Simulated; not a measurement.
# O6V2B2, PBE: a self-consistent calculation at fixed positions

Program: an electronic-structure code (development build), plane waves with its own PAW datasets. The cell is strained, with displaced atoms. It was generated, and needn't be a real material.

## Input

Lengths are in Å, energies in eV and positions fractional. Keys for the starting density, mixing and convergence are left out.

```yaml
crystal:
  lattice:
    - [2.131922, 3.918743, 0.004728]
    - [-2.455453, 4.105534, 0.058691]
    - [-2.404094, 1.469098, 5.035582]
  atoms:
    - { symbol: O, position: [0.965882, 0.497623, 0.759868] }
    - { symbol: O, position: [0.553697, 0.193182, 0.758506] }
    - { symbol: O, position: [0.24803, 0.798172, 0.740864] }
    - { symbol: O, position: [0.051996, 0.487714, 0.260038] }
    - { symbol: O, position: [0.459806, 0.774993, 0.257319] }
    - { symbol: O, position: [0.73421, 0.206101, 0.246807] }
    - { symbol: V, position: [0.007445, 0.984722, 0.010605] }
    - { symbol: V, position: [0.504738, 0.9962, 0.496126] }
    - { symbol: B, position: [0.251852, 0.487843, 0.748577] }
    - { symbol: B, position: [0.739468, 0.517382, 0.242723] }
kpoints:
  mp_grid: { grid: [5, 5, 4], shift: [0.0, 0.5, 0.5] }
magnetization:
  spin_polarized: false
scf:
  occupations: { method: fermi_dirac }
  lower_state_search: "off"
hamiltonian:
  pseudopotentials: { kind: paw }
  xc: pbe
basis:
  ecutwfc: 420
```

## Result

- Free energy: -9546.8137 eV per cell, -954.6814 eV per atom (its zero depends on the PAW datasets)
- Energy extrapolated to zero smearing: -9546.5965 eV per cell
- Valence electrons: 68
- k-points at the start of the run: 50
- Spin: not polarised

Electrons near each atom are the smooth valence density's integral over a sphere (radii in Å: O 0.95, V 1.40, B 1.15). The spheres may overlap, only waves up to 11 Å⁻¹ are summed, and the values aren't ionic charges.

| Atom | Electrons |
|---|---|
| O 1 | 6.01 |
| O 2 | 5.92 |
| O 3 | 5.82 |
| O 4 | 5.95 |
| O 5 | 6.01 |
| O 6 | 5.82 |
| V 7 | 12.45 |
| V 8 | 12.56 |
| B 9 | 5.78 |
| B 10 | 5.65 |

Long-wave Fourier components of the smooth valence density, as the integral over the cell of the density times exp(-iG·r), in electrons:

| h k l | d, Å | Re | Im |
|---|---|---|---|
| 0 0 1 | 4.997 | -0.11 | -0.92 |
| 0 1 1 | 3.999 | -0.02 | 0.07 |
| 1 1 0 | 3.853 | -0.07 | 1.07 |
| 1 0 0 | 3.710 | -0.49 | -0.33 |
| 0 1 0 | 3.568 | 10.8 | 0.90 |
| 1 1 1 | 3.551 | 10.9 | -0.09 |
| 1 0 -1 | 3.435 | 10.8 | -0.46 |
| 0 1 2 | 2.810 | 22.2 | -0.50 |
| 1 1 -1 | 2.716 | 20.7 | 1.44 |
| 1 0 1 | 2.667 | 20.6 | 0.49 |
| 0 0 2 | 2.498 | -10.9 | 0.46 |
| 1 1 2 | 2.416 | -0.17 | -2.73 |
| 0 1 -1 | 2.393 | -0.12 | -0.26 |
| 1 2 1 | 2.390 | 5.93 | 0.31 |

This state isn't known to be the ground state.
